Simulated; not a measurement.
# Ba2MgHPt6Pb2Sb2O4Cl2, PBE: a self-consistent calculation at fixed positions

Program: an electronic-structure code (development build), plane waves with its own PAW datasets. The cell is a stack of two films. It was generated, and needn't be a real material.

## Input

Lengths are in Å, energies in eV and positions fractional. Keys for the starting density, mixing and convergence are left out.

```yaml
crystal:
  lattice:
    - [5.837661, -0.013044, 0.009211]
    - [2.906124, 5.674233, 8.6e-05]
    - [0.017661, -0.008895, 11.202724]
  atoms:
    - { symbol: Ba, position: [0.254859, 0.503421, 0.37046] }
    - { symbol: Ba, position: [0.563647, 0.838016, 0.171619] }
    - { symbol: Mg, position: [0.929041, 0.13033, 0.283021] }
    - { symbol: H, position: [0.214977, 0.537669, 0.066779] }
    - { symbol: Pt, position: [0.078773, 0.352686, 0.15563] }
    - { symbol: Pt, position: [0.727603, 0.520369, 0.386021] }
    - { symbol: Pt, position: [0.731893, 0.995359, 0.39407] }
    - { symbol: Pt, position: [0.074576, 0.819958, 0.146255] }
    - { symbol: Pt, position: [0.281429, 0.994739, 0.361623] }
    - { symbol: Pt, position: [0.557644, 0.343313, 0.155002] }
    - { symbol: Pb, position: [0.529926, 0.576674, 0.643987] }
    - { symbol: Pb, position: [0.729246, 0.05517, 0.911985] }
    - { symbol: Sb, position: [0.185947, 0.174157, 0.659241] }
    - { symbol: Sb, position: [0.081852, 0.465168, 0.922739] }
    - { symbol: O, position: [0.371214, 0.298021, 0.794214] }
    - { symbol: O, position: [0.905098, 0.329016, 0.544113] }
    - { symbol: O, position: [0.916533, 0.311166, 0.774132] }
    - { symbol: O, position: [0.386144, 0.314703, 0.535913] }
    - { symbol: Cl, position: [0.872253, 0.845219, 0.68165] }
    - { symbol: Cl, position: [0.389088, 0.78194, 0.919281] }
kpoints:
  mp_grid: { grid: [4, 3, 2], shift: [0.0, 0.0, 0.5] }
magnetization:
  spin_polarized: false
scf:
  occupations: { method: fermi_dirac }
  lower_state_search: "off"
hamiltonian:
  pseudopotentials: { kind: paw }
  xc: pbe
basis:
  ecutwfc: 420
```

## Result

- Free energy: -130181.4552 eV per cell, -6509.0728 eV per atom (its zero depends on the PAW datasets)
- Energy extrapolated to zero smearing: -130181.3574 eV per cell
- Valence electrons: 235
- k-points at the start of the run: 12
- Spin: not polarised

Electrons near each atom are the smooth valence density's integral over a sphere (radii in Å: Ba 1.40, Mg 1.40, H 0.66, Pt 1.40, Pb 1.40, Sb 1.40, O 0.95, Cl 1.28). The spheres may overlap, only waves up to 11 Å⁻¹ are summed, and the values aren't ionic charges.

| Atom | Electrons |
|---|---|
| Ba 1 | 7.75 |
| Ba 2 | 7.69 |
| Mg 3 | 11.21 |
| H 4 | 0.67 |
| Pt 5 | 17.02 |
| Pt 6 | 16.99 |
| Pt 7 | 16.97 |
| Pt 8 | 17.03 |
| Pt 9 | 17.22 |
| Pt 10 | 16.95 |
| Pb 11 | 11.84 |
| Pb 12 | 11.82 |
| Sb 13 | 13.41 |
| Sb 14 | 13.01 |
| O 15 | 5.62 |
| O 16 | 5.67 |
| O 17 | 5.68 |
| O 18 | 5.62 |
| Cl 19 | 6.17 |
| Cl 20 | 6.17 |

Long-wave Fourier components of the smooth valence density, as its integral over the cell times exp(-iG·r), in electrons:

| h k l | d, Å | Re | Im |
|---|---|---|---|
| 0 0 1 | 11.203 | -8.94 | -42.6 |
| 0 1 0 | 5.681 | -3.75 | -30.6 |
| 0 0 2 | 5.601 | -21.2 | 3.82 |
| 1 0 0 | 5.202 | 11.5 | -0.18 |
| 1 1 0 | 5.183 | -0.78 | -4.89 |
| 0 1 -1 | 5.070 | -12.2 | 13.7 |
| 0 1 1 | 5.063 | -1.91 | -5.87 |
| 1 0 1 | 4.724 | 19.5 | -15.3 |
| 1 0 -1 | 4.712 | 8.50 | -5.34 |
| 1 1 1 | 4.708 | -0.33 | 11.8 |
| 1 1 -1 | 4.700 | -1.28 | 39.6 |
| 0 1 -2 | 3.992 | -1.38 | -10.8 |
| 0 1 2 | 3.985 | -13.6 | 28.2 |
| 1 0 2 | 3.818 | -26.7 | 1.03 |

This state isn't known to be the ground state.
